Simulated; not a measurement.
# CrRbF6, PBEsol +U with spin-orbit coupling: a self-consistent calculation at fixed positions

Program: an electronic-structure code (development build), plane waves with its own PAW datasets. The cell is a crystal's, with a point defect. It was generated, and needn't be a real material.

## Input

Lengths are in Å, energies in eV and positions fractional. Keys for the starting density, mixing and convergence are left out.

```yaml
crystal:
  lattice:
    - [0.01632, 4.355521, 4.317958]
    - [4.345573, 0.013453, 4.320825]
    - [4.323782, 4.336597, 0.035244]
  atoms:
    - { symbol: Cr, position: [0.004539, 0.014926, 0.961312], spin: 3, spin_axis: [0.00266, 0.71016, 0.70404] }
    - { symbol: Rb, position: [0.254507, 0.221138, 0.264505] }
    - { symbol: F, position: [0.733813, 0.299279, 0.174502] }
    - { symbol: F, position: [0.203, 0.768319, 0.222002] }
    - { symbol: F, position: [0.206506, 0.811698, 0.793759] }
    - { symbol: F, position: [0.793247, 0.191516, 0.788485] }
    - { symbol: F, position: [0.25064, 0.202287, 0.771845] }
    - { symbol: F, position: [0.752925, 0.81134, 0.25693] }
kpoints:
  mp_grid: { grid: [4, 4, 4], shift: [0.0, 0.5, 0.0] }
magnetization:
  noncollinear: true
  spin_orbit: true
scf:
  occupations: { method: fermi_dirac, width: 0.0555 }
hamiltonian:
  pseudopotentials: { kind: paw_fr }
  xc: pbesol
  hubbard:
    projectors: all-electron-ortho-atomic
    sites: [{ species: Cr, l: d, u_eff: 6.29 }]
basis:
  ecutwfc: 420
```

## Result

- Free energy: -11364.2259 eV per cell, -1420.5282 eV per atom (its zero depends on the PAW datasets)
- Energy extrapolated to zero smearing: -11364.1787 eV per cell
- Valence electrons: 65
- k-points at the start of the run: 64
- Spin: spinor wavefunctions
- Total spin moment of the cell: about (-0.6, 0.8, -0.2) μB

Electrons near each atom are the smooth valence density's integral over a sphere (radii in Å: Cr 1.40, Rb 1.40, F 0.96). The spheres may overlap, only waves up to 11 Å⁻¹ are summed, and the values aren't ionic charges. The spin moments are the program's own, under a smooth weight round each atom that overlaps its neighbours', so an atom can show some of a neighbour's spin and they needn't add up to the total.

| Atom | Electrons | Spin moment (x, y, z), μB |
|---|---|---|
| Cr 1 | 15.42 | -1.05, 1.43, -0.37 |
| Rb 2 | 7.44 | 0.00, 0.00, 0.00 |
| F 3 | 6.52 | 0.17, -0.22, 0.05 |
| F 4 | 6.58 | 0.09, -0.13, 0.04 |
| F 5 | 6.80 | -0.15, 0.20, -0.05 |
| F 6 | 6.74 | -0.10, 0.14, -0.04 |
| F 7 | 6.63 | -0.01, 0.01, -0.01 |
| F 8 | 6.57 | 0.09, -0.13, 0.03 |

Eigenvalues of the Hubbard occupation matrices (spin and orbital together):

- Cr 1 3d: 0.12 0.13 0.18 0.26 0.29 0.31 0.37 0.39 0.90 0.96

Long-wave Fourier components of the smooth valence density, as its integral over the cell times exp(-iG·r), in electrons:

| h k l | d, Å | Re | Im |
|---|---|---|---|
| 1 1 1 | 5.016 | 22.1 | 7.20 |
| 0 1 0 | 4.995 | 20.3 | -7.37 |
| 1 0 0 | 4.991 | 15.9 | -6.50 |
| 0 0 1 | 4.962 | 18.4 | -3.42 |
| 1 0 1 | 4.339 | 17.6 | 5.39 |
| 0 1 1 | 4.326 | 18.1 | 3.48 |
| 1 1 0 | 4.302 | 17.8 | -1.88 |
| 2 1 1 | 3.066 | 4.23 | 2.87 |
| 1 -1 0 | 3.066 | 4.94 | -4.47 |
| 1 2 1 | 3.064 | 6.00 | 9.55 |
| 1 1 2 | 3.062 | 5.07 | -0.30 |
| 0 1 -1 | 3.043 | 2.18 | -8.44 |
| 1 0 -1 | 3.037 | 3.31 | -3.47 |
| 2 1 2 | 2.620 | 8.98 | -0.55 |

This state isn't known to be the ground state.
